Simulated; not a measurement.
# Co2AlY2, a composed functional: a self-consistent calculation at fixed positions

Program: an electronic-structure code (development build), plane waves with its own PAW datasets. The cell is a known structure type with other elements put in, then strained and with its atoms displaced. It was generated, and needn't be a real material.

## Input

Lengths are in Å, energies in eV and positions fractional. Keys for the starting density, mixing and convergence are left out.

```yaml
crystal:
  lattice:
    - [-1.912219, 2.58286, 4.086861]
    - [3.856014, 0.007321, 0.010452]
    - [1.922043, 2.621636, -4.107144]
  atoms:
    - { symbol: Co, position: [0.701753, 0.503463, 0.690122] }
    - { symbol: Co, position: [0.29329, 0.495503, 0.324042] }
    - { symbol: Al, position: [0.981388, 0.007345, 0.966305] }
    - { symbol: "Y", position: [0.311887, 0.834292, 0.731993] }
    - { symbol: "Y", position: [0.698423, 0.16022, 0.272194] }
kpoints:
  mp_grid: { grid: [4, 5, 4], shift: [0.5, 0.5, 0.0] }
magnetization:
  spin_polarized: false
scf:
  occupations: { method: fermi_dirac, width: 0.0325 }
  lower_state_search: "off"
hamiltonian:
  pseudopotentials: { kind: paw }
  xc: { exchange: { rpw86: 0.2, slater: 0.8 }, correlation: pbe }
basis:
  ecutwfc: 420
```

## Result

- Free energy: -18103.4743 eV per cell, -3620.6949 eV per atom (its zero depends on the PAW datasets)
- Energy extrapolated to zero smearing: -18103.4670 eV per cell
- Valence electrons: 59
- k-points at the start of the run: 40
- Spin: not polarised

Electrons near each atom are the smooth valence density's integral over a sphere (radii in Å: Co 1.39, Al 1.40, Y 1.40). The spheres may overlap, only waves up to 11 Å⁻¹ are summed, and the values aren't ionic charges.

| Atom | Electrons |
|---|---|
| Co 1 | 17.32 |
| Co 2 | 17.19 |
| Al 3 | 2.43 |
| Y 4 | 9.19 |
| Y 5 | 9.16 |

Long-wave Fourier components of the smooth valence density, as its integral over the cell times exp(-iG·r), in electrons:

| h k l | d, Å | Re | Im |
|---|---|---|---|
| 0 0 1 | 4.410 | -12.5 | 0.89 |
| 1 0 0 | 4.379 | -12.1 | 0.22 |
| 1 0 -1 | 4.102 | 17.1 | 1.84 |
| 0 1 0 | 3.497 | -19.8 | -0.02 |
| 1 -1 -1 | 3.482 | -26.8 | -1.55 |
| 0 1 1 | 3.104 | 0.47 | -0.34 |
| 1 -1 0 | 3.093 | -2.27 | 0.72 |
| 1 0 1 | 2.602 | -8.85 | 0.23 |
| 0 1 -1 | 2.480 | 16.2 | 0.62 |
| 1 -1 -2 | 2.475 | 19.5 | 0.93 |
| 1 1 0 | 2.475 | 11.0 | 0.05 |
| 2 -1 -1 | 2.459 | 11.8 | -0.22 |
| 1 0 -2 | 2.429 | -6.90 | -1.28 |
| 2 0 -1 | 2.413 | 2.48 | -0.55 |

This state isn't known to be the ground state.
